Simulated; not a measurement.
# BaSb2Zn, revPBE: a self-consistent calculation at fixed positions

Program: an electronic-structure code (development build), plane waves with its own PAW datasets. The system is an isolated atom, molecule or cluster in a periodic box.

## Input

Lengths are in Å, energies in eV and positions fractional. Keys for the starting density, mixing and convergence are left out.

```yaml
crystal:
  lattice:
    - [14.118703, 0.0, 0.0]
    - [0.0, 14.501372, 0.0]
    - [0.0, 0.0, 12.198883]
  atoms:
    - { symbol: Ba, position: [0.478936044, 0.529311837, 0.412407765] }
    - { symbol: Sb, position: [0.547032775, 0.346926757, 0.587592235] }
    - { symbol: Sb, position: [0.643670234, 0.653073243, 0.566701081] }
    - { symbol: Zn, position: [0.356329766, 0.385773223, 0.570852041] }
kpoints:
  mp_grid: { grid: [1, 1, 1], shift: [0.0, 0.0, 0.0] }
magnetization:
  spin_polarized: false
scf:
  occupations: { method: gaussian, width: 0.0274 }
  lower_state_search: "off"
hamiltonian:
  pseudopotentials: { kind: paw }
  xc: revpbe
basis:
  ecutwfc: 420
```

## Result

- Free energy: -22256.3989 eV per cell, -5564.0997 eV per atom (its zero depends on the PAW datasets)
- Energy extrapolated to zero smearing: -22256.3976 eV per cell
- Valence electrons: 52
- k-points at the start of the run: 1
- Spin: not polarised

Electrons near each atom are the smooth valence density's integral over a sphere (radii in Å: Ba 1.40, Sb 1.40, Zn 1.40). The spheres may overlap, only waves up to 11 Å⁻¹ are summed, and the values aren't ionic charges.

| Atom | Electrons |
|---|---|
| Ba 1 | 7.34 |
| Sb 2 | 12.91 |
| Sb 3 | 12.86 |
| Zn 4 | 10.90 |

Long-wave Fourier components of the smooth valence density, as its integral over the cell times exp(-iG·r), in electrons:

| h k l | d, Å | Re | Im |
|---|---|---|---|
| 0 1 0 | 14.501 | -34.7 | -6.10 |
| 1 0 0 | 14.119 | -39.5 | 5.58 |
| 0 0 1 | 12.199 | -44.0 | 14.2 |
| 1 1 0 | 10.116 | 15.0 | 6.17 |
| 1 -1 0 | 10.116 | 38.2 | -8.15 |
| 0 1 1 | 9.335 | 34.6 | -2.34 |
| 0 1 -1 | 9.335 | 24.0 | 11.8 |
| 1 0 1 | 9.231 | 29.7 | -14.2 |
| 1 0 -1 | 9.231 | 36.5 | 4.82 |
| 1 1 1 | 7.787 | -16.0 | -5.12 |
| 1 1 -1 | 7.787 | -7.84 | -4.68 |
| 1 -1 1 | 7.787 | -25.8 | 15.2 |
| 1 -1 -1 | 7.787 | -39.6 | -2.20 |
| 0 2 0 | 7.251 | -0.58 | 8.26 |

This state isn't known to be the ground state.
